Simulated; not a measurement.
# Sb2Na6, r2SCAN: a self-consistent calculation at fixed positions

Program: an electronic-structure code (development build), plane waves with its own PAW datasets. The cell is a known structure type with other elements put in, then strained and with its atoms displaced. It was generated, and needn't be a real material.

## Input

Lengths are in Å, energies in eV and positions fractional. Keys for the starting density, mixing and convergence are left out.

```yaml
crystal:
  lattice:
    - [5.029874, -0.061782, -0.027817]
    - [-2.568442, 4.343921, 0.019474]
    - [-0.048597, 0.011228, 8.889786]
  atoms:
    - { symbol: Sb, position: [0.276962, 0.569179, 0.261705] }
    - { symbol: Sb, position: [0.676429, 0.338369, 0.721154] }
    - { symbol: Na, position: [0.032174, 0.988776, 0.239887] }
    - { symbol: Na, position: [0.081737, 0.989473, 0.737096] }
    - { symbol: Na, position: [0.391472, 0.653047, 0.597621] }
    - { symbol: Na, position: [0.613413, 0.254062, 0.076743] }
    - { symbol: Na, position: [0.417686, 0.75069, 0.909083] }
    - { symbol: Na, position: [0.644998, 0.314774, 0.391649] }
kpoints:
  mp_grid: { grid: [4, 4, 2], shift: [0.0, 0.5, 0.0] }
magnetization:
  spin_polarized: false
scf:
  occupations: { method: fermi_dirac }
  lower_state_search: "off"
hamiltonian:
  pseudopotentials: { kind: paw }
  xc: r2scan
basis:
  ecutwfc: 500
```

## Result

- Free energy: -21932.4592 eV per cell, -2741.5574 eV per atom (its zero depends on the PAW datasets)
- Energy extrapolated to zero smearing: -21932.4591 eV per cell
- Valence electrons: 84
- k-points at the start of the run: 16
- Spin: not polarised

Electrons near each atom are the smooth valence density's integral over a sphere (radii in Å: Sb 1.40, Na 1.40). The spheres may overlap, only waves up to 11 Å⁻¹ are summed, and the values aren't ionic charges.

| Atom | Electrons |
|---|---|
| Sb 1 | 13.30 |
| Sb 2 | 13.33 |
| Na 3 | 8.49 |
| Na 4 | 8.50 |
| Na 5 | 8.38 |
| Na 6 | 8.31 |
| Na 7 | 8.31 |
| Na 8 | 8.39 |

Long-wave Fourier components of the smooth valence density, as the integral over the cell of the density times exp(-iG·r), in electrons:

| h k l | d, Å | Re | Im |
|---|---|---|---|
| 0 0 1 | 8.889 | -2.63 | -0.01 |
| 0 0 2 | 4.445 | -26.1 | -3.69 |
| 1 -1 0 | 4.391 | -8.41 | -3.18 |
| 0 1 0 | 4.312 | -9.13 | -4.71 |
| 1 0 0 | 4.298 | -15.9 | -3.85 |
| 1 -1 -1 | 3.954 | -10.3 | 2.08 |
| 1 -1 1 | 3.921 | 4.65 | -1.17 |
| 0 1 1 | 3.883 | 5.80 | 5.00 |
| 1 0 -1 | 3.882 | 6.53 | 4.76 |
| 0 1 -1 | 3.876 | 8.36 | -2.41 |
| 1 0 1 | 3.857 | -8.79 | -5.34 |
| 1 -1 -2 | 3.141 | -7.46 | 7.18 |
| 1 -1 2 | 3.107 | -12.2 | 1.86 |
| 1 0 -2 | 3.103 | -15.9 | 7.47 |

This state isn't known to be the ground state.
